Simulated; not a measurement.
# BiClO4, LDA: a self-consistent calculation at fixed positions

Program: an electronic-structure code (development build), plane waves with its own PAW datasets. The cell is a known structure type with other elements put in, then strained and with its atoms displaced. It was generated, and needn't be a real material.

## Input

Lengths are in Å, energies in eV and positions fractional. Keys for the starting density, mixing and convergence are left out.

```yaml
crystal:
  lattice:
    - [-0.005458, 3.759882, 3.753152]
    - [3.753856, 0.004217, 3.743477]
    - [3.751733, 3.748086, 0.006339]
  atoms:
    - { symbol: Bi, position: [0.494984, 0.510806, 0.475574] }
    - { symbol: Cl, position: [0.961456, 0.062021, 0.940213] }
    - { symbol: O, position: [0.098351, 0.086851, 0.157557] }
    - { symbol: O, position: [0.565983, 0.208138, 0.091184] }
    - { symbol: O, position: [0.134545, 0.099017, 0.656449] }
    - { symbol: O, position: [0.171678, 0.598046, 0.131372] }
kpoints:
  mp_grid: { grid: [4, 4, 4], shift: [0.0, 0.5, 0.5] }
magnetization:
  spin_polarized: false
scf:
  occupations: { method: fermi_dirac }
  lower_state_search: "off"
hamiltonian:
  pseudopotentials: { kind: paw }
  xc: lda
basis:
  ecutwfc: 420
```

## Result

- Free energy: -15334.7909 eV per cell, -2555.7985 eV per atom (its zero depends on the PAW datasets)
- Energy extrapolated to zero smearing: -15334.7306 eV per cell
- Valence electrons: 46
- k-points at the start of the run: 32
- Spin: not polarised

Electrons near each atom are the smooth valence density's integral over a sphere (radii in Å: Bi 1.40, Cl 1.28, O 0.95). The spheres may overlap, only waves up to 11 Å⁻¹ are summed, and the values aren't ionic charges.

| Atom | Electrons |
|---|---|
| Bi 1 | 12.39 |
| Cl 2 | 8.77 |
| O 3 | 5.50 |
| O 4 | 5.48 |
| O 5 | 6.19 |
| O 6 | 5.33 |

Long-wave Fourier components of the smooth valence density, as its integral over the cell times exp(-iG·r), in electrons:

| h k l | d, Å | Re | Im |
|---|---|---|---|
| 1 0 0 | 4.341 | -0.56 | -8.66 |
| 1 1 1 | 4.333 | 2.87 | 5.72 |
| 0 1 0 | 4.327 | -0.45 | -8.71 |
| 0 0 1 | 4.323 | 1.93 | -6.79 |
| 0 1 1 | 3.756 | 11.7 | 0.93 |
| 1 0 1 | 3.752 | 9.40 | 3.19 |
| 1 1 0 | 3.745 | 17.2 | -0.47 |
| 1 -1 0 | 2.657 | 10.6 | -0.26 |
| 2 1 1 | 2.656 | 9.18 | -3.21 |
| 1 0 -1 | 2.653 | 8.88 | -1.78 |
| 1 1 2 | 2.652 | 8.48 | 4.79 |
| 1 2 1 | 2.651 | 9.25 | -3.20 |
| 0 1 -1 | 2.645 | 7.35 | -6.42 |
| 1 -1 -1 | 2.267 | -7.75 | -3.69 |

This state isn't known to be the ground state.
